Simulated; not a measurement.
# Mn4Ge2O8, LDA: a self-consistent calculation at fixed positions

Program: an electronic-structure code (development build), plane waves with its own PAW datasets. The cell is strained, with displaced atoms. It was generated, and needn't be a real material.

## Input

Lengths are in Å, energies in eV and positions fractional. Keys for the starting density, mixing and convergence are left out.

```yaml
crystal:
  lattice:
    - [5.380846, 0.027458, -0.026309]
    - [0.048393, 9.021664, 0.202558]
    - [-0.014769, 0.06452, 2.878378]
  atoms:
    - { symbol: Mn, position: [0.049769, 0.332459, 0.48545] }
    - { symbol: Mn, position: [0.942029, 0.685737, 0.476944] }
    - { symbol: Mn, position: [0.542723, 0.176314, 0.477188] }
    - { symbol: Mn, position: [0.448021, 0.819608, 0.485216] }
    - { symbol: Ge, position: [0.993436, 0.991368, 0.002204] }
    - { symbol: Ge, position: [0.517451, 0.499342, 0.02443] }
    - { symbol: O, position: [0.223619, 0.036385, 0.492303] }
    - { symbol: O, position: [0.791332, 0.955371, 0.456952] }
    - { symbol: O, position: [0.726595, 0.44776, 0.484761] }
    - { symbol: O, position: [0.274478, 0.546289, 0.47514] }
    - { symbol: O, position: [0.350931, 0.311401, 0.042319] }
    - { symbol: O, position: [0.617433, 0.674292, 0.998782] }
    - { symbol: O, position: [0.886637, 0.184167, 0.963303] }
    - { symbol: O, position: [0.137635, 0.809861, 0.004477] }
kpoints:
  mp_grid: { grid: [4, 2, 6], shift: [0.5, 0.0, 0.0] }
magnetization:
  spin_polarized: false
scf:
  occupations: { method: methfessel_paxton, width: 0.082 }
  lower_state_search: "off"
hamiltonian:
  pseudopotentials: { kind: paw }
  xc: lda
basis:
  ecutwfc: 420
```

## Result

- Free energy: -28228.2463 eV per cell, -2016.3033 eV per atom (its zero depends on the PAW datasets)
- Energy extrapolated to zero smearing: -28228.2449 eV per cell
- Valence electrons: 136
- k-points at the start of the run: 24
- Spin: not polarised

Electrons near each atom are the smooth valence density's integral over a sphere (radii in Å: Mn 1.40, Ge 1.40, O 0.95). The spheres may overlap, only waves up to 11 Å⁻¹ are summed, and the values aren't ionic charges.

| Atom | Electrons |
|---|---|
| Mn 1 | 14.51 |
| Mn 2 | 14.43 |
| Mn 3 | 14.36 |
| Mn 4 | 14.38 |
| Ge 5 | 15.08 |
| Ge 6 | 15.03 |
| O 7 | 5.68 |
| O 8 | 5.77 |
| O 9 | 5.76 |
| O 10 | 5.66 |
| O 11 | 5.65 |
| O 12 | 5.79 |
| O 13 | 5.66 |
| O 14 | 5.70 |

Long-wave Fourier components of the smooth valence density, as its integral over the cell times exp(-iG·r), in electrons:

| h k l | d, Å | Re | Im |
|---|---|---|---|
| 0 1 0 | 9.014 | -0.47 | 1.49 |
| 1 0 0 | 5.380 | 0.81 | 0.23 |
| 1 1 0 | 4.642 | 10.9 | -0.79 |
| 1 -1 0 | 4.598 | 11.8 | -1.35 |
| 0 2 0 | 4.507 | -4.12 | 2.48 |
| 1 2 0 | 3.474 | 11.5 | 5.66 |
| 1 -2 0 | 3.437 | -10.3 | -1.83 |
| 0 3 0 | 3.005 | 1.02 | -1.96 |
| 0 0 1 | 2.876 | -21.6 | -9.03 |
| 0 1 1 | 2.776 | 0.33 | 1.68 |
| 0 1 -1 | 2.705 | -0.41 | -1.72 |
| 2 0 0 | 2.690 | 32.7 | 1.10 |
| 1 3 0 | 2.636 | 44.6 | -1.11 |
| 1 -3 0 | 2.611 | 43.5 | 1.09 |

This state isn't known to be the ground state.
